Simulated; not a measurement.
# S8As4Se, a composed functional: a self-consistent calculation at fixed positions

Program: an electronic-structure code (development build), plane waves with its own PAW datasets. The cell is a crystal's, with a point defect. It was generated, and needn't be a real material.

## Input

Lengths are in Å, energies in eV and positions fractional. Keys for the starting density, mixing and convergence are left out.

```yaml
crystal:
  lattice:
    - [6.682501, 0.044756, -0.050471]
    - [0.045185, 6.769015, 0.016152]
    - [-1.183303, 0.008684, 6.687974]
  atoms:
    - { symbol: S, position: [0.263796, 0.743374, 0.199373] }
    - { symbol: S, position: [0.715428, 0.269031, 0.295193] }
    - { symbol: S, position: [0.693986, 0.238637, 0.801304] }
    - { symbol: S, position: [0.287947, 0.755442, 0.714987] }
    - { symbol: As, position: [0.47946, 0.02479, 0.476189] }
    - { symbol: As, position: [0.504371, 0.496025, 0.982597] }
    - { symbol: S, position: [0.200997, 0.239077, 0.190345] }
    - { symbol: S, position: [0.782393, 0.737584, 0.273032] }
    - { symbol: S, position: [0.814039, 0.767752, 0.773682] }
    - { symbol: S, position: [0.184682, 0.310267, 0.718524] }
    - { symbol: As, position: [0.01043, 0.961422, 0.960709] }
    - { symbol: As, position: [0.005903, 0.500954, 0.489493] }
    - { symbol: Se, position: [0.555841, 0.557053, 0.49612] }
kpoints:
  mp_grid: { grid: [3, 3, 3], shift: [0.5, 0.0, 0.5] }
magnetization:
  spin_polarized: false
scf:
  occupations: { method: fermi_dirac }
  lower_state_search: "off"
hamiltonian:
  pseudopotentials: { kind: paw }
  xc: { exchange: pbe, correlation: lyp }
basis:
  ecutwfc: 420
```

## Result

- Free energy: -32111.1820 eV per cell, -2470.0909 eV per atom (its zero depends on the PAW datasets)
- Energy extrapolated to zero smearing: -32111.0588 eV per cell
- Valence electrons: 124
- k-points at the start of the run: 14
- Spin: not polarised

Electrons near each atom are the smooth valence density's integral over a sphere (radii in Å: S 1.32, As 1.40, Se 1.40). The spheres may overlap, only waves up to 11 Å⁻¹ are summed, and the values aren't ionic charges.

| Atom | Electrons |
|---|---|
| S 1 | 5.07 |
| S 2 | 5.06 |
| S 3 | 5.07 |
| S 4 | 5.06 |
| As 5 | 13.43 |
| As 6 | 13.49 |
| S 7 | 5.00 |
| S 8 | 5.09 |
| S 9 | 5.31 |
| S 10 | 5.22 |
| As 11 | 13.88 |
| As 12 | 13.86 |
| Se 13 | 14.67 |

Long-wave Fourier components of the smooth valence density, as its integral over the cell times exp(-iG·r), in electrons:

| h k l | d, Å | Re | Im |
|---|---|---|---|
| 0 1 0 | 6.769 | -15.8 | 6.34 |
| 0 0 1 | 6.679 | -13.2 | 1.87 |
| 1 0 0 | 6.571 | -11.4 | 2.06 |
| 1 0 -1 | 5.178 | 11.9 | -7.38 |
| 0 1 1 | 4.766 | 11.8 | 0.15 |
| 1 1 0 | 4.748 | 10.2 | -3.91 |
| 0 1 -1 | 4.742 | 13.8 | -1.79 |
| 1 -1 0 | 4.682 | 11.9 | -6.85 |
| 1 0 1 | 4.309 | 12.1 | -0.88 |
| 1 1 -1 | 4.127 | 39.8 | 3.65 |
| 1 -1 -1 | 4.098 | 34.5 | -6.65 |
| 1 1 1 | 3.655 | 31.1 | 14.8 |
| 1 -1 1 | 3.615 | 29.2 | 3.56 |
| 0 2 0 | 3.384 | 25.8 | -3.27 |

This state isn't known to be the ground state.
